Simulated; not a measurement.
# Be3F6, PBE0: a self-consistent calculation at fixed positions

Program: an electronic-structure code (development build), plane waves with its own PAW datasets. The cell is strained, with displaced atoms. It was generated, and needn't be a real material.

## Input

Lengths are in Å, energies in eV and positions fractional. Keys for the starting density, mixing and convergence are left out.

```yaml
crystal:
  lattice:
    - [4.517992, -0.01227, 0.130545]
    - [-2.269622, 3.989003, -0.130768]
    - [0.144384, -0.083645, 5.326244]
  atoms:
    - { symbol: Be, position: [0.465838, 0.98197, 0.339137] }
    - { symbol: Be, position: [0.995425, 0.459643, 0.670877] }
    - { symbol: Be, position: [0.530478, 0.531067, 0.997697] }
    - { symbol: F, position: [0.435385, 0.287676, 0.219339] }
    - { symbol: F, position: [0.718914, 0.143096, 0.54415] }
    - { symbol: F, position: [0.846035, 0.589072, 0.889893] }
    - { symbol: F, position: [0.269263, 0.414812, 0.78724] }
    - { symbol: F, position: [0.150841, 0.736249, 0.456627] }
    - { symbol: F, position: [0.590975, 0.853555, 0.128508] }
kpoints:
  mp_grid: { grid: [3, 3, 2], shift: [0, 0, 0] }
magnetization:
  spin_polarized: false
scf:
  occupations: { method: methfessel_paxton, width: 0.1224 }
hamiltonian:
  pseudopotentials: { kind: paw }
  xc: pbe0
basis:
  ecutwfc: 420
```

## Result

The hybrid ran on the mesh above. Its free energy and density were then corrected to a 5×5×4 mesh, by adding the change that a PBE run showed between the two meshes.

- Free energy: -5141.0178 eV per cell, -571.2242 eV per atom (its zero depends on the PAW datasets)
- Valence electrons: 48
- k-points at the start of the run: 10
- Spin: not polarised

Electrons near each atom are the smooth valence density's integral over a sphere (radii in Å: Be 1.31, F 0.96). The spheres may overlap, only waves up to 11 Å⁻¹ are summed, and the values aren't ionic charges.

| Atom | Electrons |
|---|---|
| Be 1 | 6.85 |
| Be 2 | 5.77 |
| Be 3 | 6.88 |
| F 4 | 6.84 |
| F 5 | 6.89 |
| F 6 | 6.91 |
| F 7 | 6.87 |
| F 8 | 6.88 |
| F 9 | 6.91 |

Long-wave Fourier components of the smooth valence density, as its integral over the cell times exp(-iG·r), in electrons:

| h k l | d, Å | Re | Im |
|---|---|---|---|
| 0 0 1 | 5.318 | -0.27 | -0.59 |
| 0 1 0 | 3.981 | -5.65 | 0.40 |
| 1 -1 0 | 3.933 | -4.75 | -0.32 |
| 1 0 0 | 3.919 | -6.43 | 0.91 |
| 1 -1 1 | 3.264 | 8.91 | 0.11 |
| 0 1 -1 | 3.237 | -7.91 | 11.5 |
| 1 0 1 | 3.206 | -4.97 | 12.9 |
| 0 1 1 | 3.139 | -4.53 | -6.04 |
| 1 0 -1 | 3.107 | -4.17 | -6.30 |
| 1 -1 -1 | 3.069 | 14.0 | -0.16 |
| 0 0 2 | 2.659 | 0.15 | 0.30 |
| 1 -2 0 | 2.292 | -6.57 | 11.1 |
| 1 1 0 | 2.284 | -4.81 | 11.6 |
| 1 -1 2 | 2.272 | -3.16 | -0.67 |

This state isn't known to be the ground state.
